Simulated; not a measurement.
# F10Se2, PBE: a self-consistent calculation at fixed positions

Program: an electronic-structure code (development build), plane waves with its own PAW datasets. The cell is a known structure type with other elements put in, then strained and with its atoms displaced. It was generated, and needn't be a real material.

## Input

Lengths are in Å, energies in eV and positions fractional. Keys for the starting density, mixing and convergence are left out.

```yaml
crystal:
  lattice:
    - [2.938508, 5.08911, 0.006478]
    - [-2.925425, 5.081556, 0.003951]
    - [0.002808, 0.006692, 6.531812]
  atoms:
    - { symbol: F, position: [0.332237, 0.336045, 0.981039] }
    - { symbol: F, position: [0.671898, 0.665143, 0.483983] }
    - { symbol: F, position: [0.326765, 0.333329, 0.516046] }
    - { symbol: F, position: [0.671294, 0.668737, 0.023054] }
    - { symbol: F, position: [0.160479, 0.174631, 0.244298] }
    - { symbol: F, position: [0.832665, 0.333654, 0.744027] }
    - { symbol: F, position: [0.649387, 0.1786, 0.252968] }
    - { symbol: F, position: [0.83715, 0.829, 0.749208] }
    - { symbol: F, position: [0.159157, 0.667686, 0.248361] }
    - { symbol: F, position: [0.340491, 0.830154, 0.743649] }
    - { symbol: Se, position: [0.334322, 0.338587, 0.256557] }
    - { symbol: Se, position: [0.653926, 0.665457, 0.745431] }
kpoints:
  mp_grid: { grid: [4, 4, 3], shift: [0.0, 0.5, 0.0] }
magnetization:
  spin_polarized: false
scf:
  occupations: { method: fermi_dirac }
  lower_state_search: "off"
hamiltonian:
  pseudopotentials: { kind: paw }
  xc: pbe
basis:
  ecutwfc: 420
```

## Result

- Free energy: -19009.2673 eV per cell, -1584.1056 eV per atom (its zero depends on the PAW datasets)
- Energy extrapolated to zero smearing: -19009.1588 eV per cell
- Valence electrons: 102
- k-points at the start of the run: 24
- Spin: not polarised

Electrons near each atom are the smooth valence density's integral over a sphere (radii in Å: F 0.96, Se 1.40). The spheres may overlap, only waves up to 11 Å⁻¹ are summed, and the values aren't ionic charges.

| Atom | Electrons |
|---|---|
| F 1 | 6.71 |
| F 2 | 6.77 |
| F 3 | 6.77 |
| F 4 | 6.70 |
| F 5 | 6.73 |
| F 6 | 6.76 |
| F 7 | 6.84 |
| F 8 | 6.70 |
| F 9 | 6.77 |
| F 10 | 6.84 |
| Se 11 | 18.48 |
| Se 12 | 18.23 |

Long-wave Fourier components of the smooth valence density, as its integral over the cell times exp(-iG·r), in electrons:

| h k l | d, Å | Re | Im |
|---|---|---|---|
| 0 0 1 | 6.532 | -1.28 | -0.13 |
| 1 0 0 | 5.086 | -20.1 | -0.42 |
| 1 1 0 | 5.085 | -19.4 | 0.01 |
| 0 1 0 | 5.074 | -21.1 | 0.07 |
| 1 1 1 | 4.017 | 30.2 | 1.20 |
| 1 0 1 | 4.016 | -28.3 | -0.84 |
| 1 0 -1 | 4.009 | 29.1 | 0.56 |
| 1 1 -1 | 4.009 | -29.8 | -0.66 |
| 0 1 1 | 4.008 | -28.8 | 0.84 |
| 0 1 -1 | 4.007 | 29.7 | -0.56 |
| 0 0 2 | 3.266 | -33.4 | -1.23 |
| 2 1 0 | 2.938 | 31.3 | 1.10 |
| 1 -1 0 | 2.932 | 31.5 | 0.32 |
| 1 2 0 | 2.932 | 31.3 | -0.32 |

This state isn't known to be the ground state.
